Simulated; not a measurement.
# Mn2S2, PBE: a self-consistent calculation at fixed positions

Program: an electronic-structure code (development build), plane waves with its own PAW datasets. The cell is strained, with displaced atoms. It was generated, and needn't be a real material.

## Input

Lengths are in Å, energies in eV and positions fractional. Keys for the starting density, mixing and convergence are left out.

```yaml
crystal:
  lattice:
    - [-2.697939, 0.105559, 2.631562]
    - [2.589427, 0.005719, 2.52305]
    - [-0.09984, 5.433394, 0.111278]
  atoms:
    - { symbol: Mn, position: [0.997176, 0.04771, 0.997284] }
    - { symbol: Mn, position: [0.507177, 0.521158, 0.468103] }
    - { symbol: S, position: [0.987184, 0.989586, 0.506364] }
    - { symbol: S, position: [0.512309, 0.521364, 0.055427] }
kpoints:
  mp_grid: { grid: [5, 5, 4], shift: [0.5, 0.0, 0.5] }
magnetization:
  spin_polarized: false
scf:
  occupations: { method: fermi_dirac }
  lower_state_search: "off"
hamiltonian:
  pseudopotentials: { kind: paw }
  xc: pbe
basis:
  ecutwfc: 420
```

## Result

- Free energy: -9599.4613 eV per cell, -2399.8653 eV per atom (its zero depends on the PAW datasets)
- Energy extrapolated to zero smearing: -9599.2420 eV per cell
- Valence electrons: 42
- k-points at the start of the run: 50
- Spin: not polarised

Electrons near each atom are the smooth valence density's integral over a sphere (radii in Å: Mn 1.40, S 1.32). The spheres may overlap, only waves up to 11 Å⁻¹ are summed, and the values aren't ionic charges.

| Atom | Electrons |
|---|---|
| Mn 1 | 14.00 |
| Mn 2 | 14.22 |
| S 3 | 5.23 |
| S 4 | 5.33 |

Long-wave Fourier components of the smooth valence density, as its integral over the cell times exp(-iG·r), in electrons:

| h k l | d, Å | Re | Im |
|---|---|---|---|
| 0 0 1 | 5.427 | -0.02 | -3.83 |
| 1 0 0 | 3.763 | 0.01 | 1.33 |
| 0 1 0 | 3.614 | -0.39 | -1.18 |
| 1 0 1 | 3.176 | 15.8 | 3.19 |
| 1 0 -1 | 3.015 | 15.4 | -3.63 |
| 0 1 1 | 3.014 | 15.4 | -1.03 |
| 0 1 -1 | 3.002 | 14.5 | -7.61 |
| 0 0 2 | 2.713 | 22.3 | 2.66 |
| 1 -1 0 | 2.641 | 22.5 | 3.97 |
| 1 1 0 | 2.574 | 21.8 | -4.40 |
| 1 -1 1 | 2.409 | -0.19 | -0.08 |
| 1 1 1 | 2.363 | -0.53 | -3.49 |
| 1 -1 -1 | 2.342 | -0.45 | 4.13 |
| 1 1 -1 | 2.290 | 0.27 | 0.68 |

This state isn't known to be the ground state.
